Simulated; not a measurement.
# CdBa2, PBE: a self-consistent calculation at fixed positions

Program: an electronic-structure code (development build), plane waves with its own PAW datasets. The cell matches entry 1542138 of the Crystallography Open Database, at 0.989 times its volume per atom.

## Input

Lengths are in Å, energies in eV and positions fractional. Keys for the starting density, mixing and convergence are left out.

```yaml
crystal:
  lattice:
    - [0.0, 4.255733, 0.0]
    - [4.255733, 0.0, 0.0]
    - [2.127867, 2.127867, -7.571061]
  atoms:
    - { symbol: Cd, position: [0.0, 0.0, 0.0] }
    - { symbol: Ba, position: [0.37, 0.37, 0.26] }
    - { symbol: Ba, position: [0.63, 0.63, 0.74] }
kpoints:
  mp_grid: { grid: [5, 5, 3], shift: [0.0, 0.0, 0.5] }
magnetization:
  spin_polarized: false
scf:
  occupations: { method: fermi_dirac }
  lower_state_search: "off"
hamiltonian:
  pseudopotentials: { kind: paw }
  xc: pbe
basis:
  ecutwfc: 420
```

## Result

- Free energy: -20154.2947 eV per cell, -6718.0982 eV per atom (its zero depends on the PAW datasets)
- Energy extrapolated to zero smearing: -20154.2378 eV per cell
- Valence electrons: 40
- k-points at the start of the run: 24
- Spin: not polarised

Electrons near each atom are the smooth valence density's integral over a sphere (radii in Å: Cd 1.40, Ba 1.40). The spheres may overlap, only waves up to 11 Å⁻¹ are summed, and the values aren't ionic charges.

| Atom | Electrons |
|---|---|
| Cd 1 | 18.72 |
| Ba 2 | 7.35 |
| Ba 3 | 7.35 |

Long-wave Fourier components of the smooth valence density, as its integral over the cell times exp(-iG·r), in electrons:

| h k l | d, Å | Re | Im |
|---|---|---|---|
| 0 0 1 | 7.571 | 17.7 | 0.00 |
| 0 1 0 | 4.097 | 8.76 | 0.00 |
| 0 1 1 | 4.097 | 8.76 | 0.00 |
| 1 0 0 | 4.097 | 8.76 | 0.00 |
| 1 0 1 | 4.097 | 8.76 | 0.00 |
| 0 0 2 | 3.785 | 5.84 | 0.00 |
| 0 1 -1 | 3.254 | 20.1 | 0.00 |
| 1 0 -1 | 3.254 | 20.1 | 0.00 |
| 0 1 2 | 3.254 | 20.1 | 0.00 |
| 1 0 2 | 3.254 | 20.1 | 0.00 |
| 1 1 1 | 3.009 | 20.3 | 0.00 |
| 1 -1 0 | 3.009 | 20.3 | 0.00 |
| 1 1 0 | 2.796 | 12.3 | 0.00 |
| 1 1 2 | 2.796 | 12.3 | 0.00 |

This state isn't known to be the ground state.
